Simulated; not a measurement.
# NaI2, PBE: a self-consistent calculation at fixed positions

Program: an electronic-structure code (development build), plane waves with its own PAW datasets. The cell is a known structure type with other elements put in, at an estimated volume. It was generated, and needn't be a real material.

## Input

Lengths are in Å, energies in eV and positions fractional. Keys for the starting density, mixing and convergence are left out.

```yaml
crystal:
  lattice:
    - [4.249074, 0.0, 0.0]
    - [-2.124537, 3.679811, 0.0]
    - [0.0, 0.0, 6.96603]
  atoms:
    - { symbol: Na, position: [0.0, 0.0, 0.0] }
    - { symbol: I, position: [0.33333, 0.66667, 0.25] }
    - { symbol: I, position: [0.66667, 0.33333, 0.75] }
kpoints:
  mp_grid: { grid: [5, 5, 3], shift: [0.0, 0.0, 0.0] }
magnetization:
  spin_polarized: false
scf:
  occupations: { method: cold, width: 0.0794 }
  lower_state_search: "off"
hamiltonian:
  pseudopotentials: { kind: paw }
  xc: pbe
basis:
  ecutwfc: 420
```

## Result

- Free energy: -16513.7735 eV per cell, -5504.5912 eV per atom (its zero depends on the PAW datasets)
- Energy extrapolated to zero smearing: -16513.7746 eV per cell
- Valence electrons: 43
- k-points at the start of the run: 12
- Spin: not polarised

Electrons near each atom are the smooth valence density's integral over a sphere (radii in Å: Na 1.40, I 1.40). The spheres may overlap, only waves up to 11 Å⁻¹ are summed, and the values aren't ionic charges.

| Atom | Electrons |
|---|---|
| Na 1 | 8.35 |
| I 2 | 15.02 |
| I 3 | 15.02 |

Long-wave Fourier components of the smooth valence density, as its integral over the cell times exp(-iG·r), in electrons:

| h k l | d, Å | Re | Im |
|---|---|---|---|
| 0 0 1 | 6.966 | 8.25 | 0.00 |
| 0 1 0 | 3.680 | -4.65 | 0.00 |
| 1 0 0 | 3.680 | -4.65 | 0.00 |
| 1 -1 0 | 3.680 | -4.65 | 0.00 |
| 0 0 2 | 3.483 | -15.6 | 0.00 |
| 0 1 1 | 3.254 | 25.5 | 0.00 |
| 0 1 -1 | 3.254 | -11.9 | 0.00 |
| 1 0 1 | 3.254 | -11.9 | 0.00 |
| 1 0 -1 | 3.254 | 25.5 | 0.00 |
| 1 -1 1 | 3.254 | 25.5 | 0.00 |
| 1 -1 -1 | 3.254 | -11.9 | 0.00 |
| 0 1 2 | 2.530 | 14.8 | 0.00 |
| 0 1 -2 | 2.530 | 14.6 | 0.00 |
| 1 0 2 | 2.530 | 14.6 | 0.00 |

This state isn't known to be the ground state.
